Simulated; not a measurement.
# Ni2Al5, r2SCAN: a self-consistent calculation at fixed positions

Program: an electronic-structure code (development build), plane waves with its own PAW datasets. The cell is a crystal's, with a point defect. It was generated, and needn't be a real material.

## Input

Lengths are in Å, energies in eV and positions fractional. Keys for the starting density, mixing and convergence are left out.

```yaml
crystal:
  lattice:
    - [-0.023572, 0.013791, 3.953002]
    - [3.388938, -4.696107, 1.939256]
    - [3.481798, 4.746852, -1.980667]
  atoms:
    - { symbol: Ni, position: [0.768733, 0.737557, 0.260804] }
    - { symbol: Ni, position: [0.223095, 0.264725, 0.734858] }
    - { symbol: Al, position: [0.34514, 0.845671, 0.52919] }
    - { symbol: Al, position: [0.649265, 0.158696, 0.466671] }
    - { symbol: Al, position: [0.659574, 0.515601, 0.847708] }
    - { symbol: Al, position: [0.339417, 0.465518, 0.145355] }
    - { symbol: Al, position: [0.014129, 0.493858, 0.504192] }
kpoints:
  mp_grid: { grid: [5, 3, 3], shift: [0.0, 0.0, 0.5] }
magnetization:
  spin_polarized: false
scf:
  occupations: { method: fermi_dirac }
  lower_state_search: "off"
hamiltonian:
  pseudopotentials: { kind: paw }
  xc: r2scan
basis:
  ecutwfc: 500
```

## Result

- Free energy: -14392.8484 eV per cell, -2056.1212 eV per atom (its zero depends on the PAW datasets)
- Energy extrapolated to zero smearing: -14392.7920 eV per cell
- Valence electrons: 51
- k-points at the start of the run: 23
- Spin: not polarised

Electrons near each atom are the smooth valence density's integral over a sphere (radii in Å: Ni 1.38, Al 1.40). The spheres may overlap, only waves up to 11 Å⁻¹ are summed, and the values aren't ionic charges.

| Atom | Electrons |
|---|---|
| Ni 1 | 17.99 |
| Ni 2 | 18.13 |
| Al 3 | 2.25 |
| Al 4 | 2.31 |
| Al 5 | 2.32 |
| Al 6 | 2.27 |
| Al 7 | 2.43 |

Long-wave Fourier components of the smooth valence density, as its integral over the cell times exp(-iG·r), in electrons:

| h k l | d, Å | Re | Im |
|---|---|---|---|
| 0 0 1 | 5.597 | -5.99 | 0.02 |
| 0 1 0 | 5.519 | -6.22 | -0.31 |
| 0 1 -1 | 4.728 | -32.6 | 0.75 |
| 1 0 0 | 3.656 | 3.14 | -0.01 |
| 1 1 -1 | 3.638 | -0.24 | -0.06 |
| 1 0 -1 | 3.444 | -28.5 | -0.32 |
| 0 1 1 | 3.435 | 27.7 | 0.11 |
| 1 1 0 | 3.408 | -28.4 | -0.43 |
| 0 1 -2 | 2.881 | 6.95 | -0.27 |
| 0 2 -1 | 2.849 | 7.22 | -0.23 |
| 0 0 2 | 2.799 | -25.0 | -0.70 |
| 1 1 -2 | 2.785 | 25.6 | -0.24 |
| 1 0 1 | 2.783 | 25.1 | 1.05 |
| 1 -1 0 | 2.782 | 25.0 | 0.84 |

This state isn't known to be the ground state.
